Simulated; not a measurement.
# NdRh2Ge2, PBE: a self-consistent calculation at fixed positions

Program: an electronic-structure code (development build), plane waves with its own PAW datasets. The cell is strained, with displaced atoms. It was generated, and needn't be a real material.

## Input

Lengths are in Å, energies in eV and positions fractional. Keys for the starting density, mixing and convergence are left out.

```yaml
crystal:
  lattice:
    - [-0.000372, 4.191683, -0.000555]
    - [4.191669, -0.000372, 0.000863]
    - [2.094572, 2.096348, -5.230073]
  atoms:
    - { symbol: Nd, position: [0.980679, 0.004812, 0.986337] }
    - { symbol: Rh, position: [0.744003, 0.224301, 0.513867] }
    - { symbol: Rh, position: [0.273727, 0.757007, 0.493092] }
    - { symbol: Ge, position: [0.369312, 0.426453, 0.233203] }
    - { symbol: Ge, position: [0.64678, 0.631821, 0.738017] }
kpoints:
  mp_grid: { grid: [5, 5, 4], shift: [0.0, 0.0, 0.0] }
magnetization:
  spin_polarized: false
scf:
  occupations: { method: fermi_dirac }
  lower_state_search: "off"
hamiltonian:
  pseudopotentials: { kind: paw }
  xc: pbe
basis:
  ecutwfc: 420
```

## Result

- Free energy: -28729.2059 eV per cell, -5745.8412 eV per atom (its zero depends on the PAW datasets)
- Energy extrapolated to zero smearing: -28728.8822 eV per cell
- Valence electrons: 76
- k-points at the start of the run: 51
- Spin: not polarised

Electrons near each atom are the smooth valence density's integral over a sphere (radii in Å: Nd 1.40, Rh 1.40, Ge 1.40). The spheres may overlap, only waves up to 11 Å⁻¹ are summed, and the values aren't ionic charges.

| Atom | Electrons |
|---|---|
| Nd 1 | 11.50 |
| Rh 2 | 16.41 |
| Rh 3 | 16.42 |
| Ge 4 | 13.26 |
| Ge 5 | 13.46 |

Long-wave Fourier components of the smooth valence density, as its integral over the cell times exp(-iG·r), in electrons:

| h k l | d, Å | Re | Im |
|---|---|---|---|
| 0 0 1 | 5.230 | -18.0 | 1.57 |
| 0 1 0 | 3.892 | -6.05 | 3.10 |
| 1 0 1 | 3.891 | -7.91 | 1.06 |
| 1 0 0 | 3.891 | -8.00 | 1.91 |
| 0 1 1 | 3.890 | -5.80 | 1.71 |
| 1 -1 0 | 2.964 | 3.75 | 5.90 |
| 1 1 1 | 2.964 | 4.21 | -1.22 |
| 0 1 -1 | 2.681 | 12.5 | -3.78 |
| 1 0 2 | 2.681 | 17.2 | 3.00 |
| 1 0 -1 | 2.680 | 22.1 | -1.81 |
| 0 1 2 | 2.680 | 19.0 | 0.76 |
| 0 0 2 | 2.615 | 6.27 | -3.14 |
| 1 -1 1 | 2.579 | 27.5 | -0.39 |
| 1 1 0 | 2.579 | 24.3 | 0.33 |

This state isn't known to be the ground state.
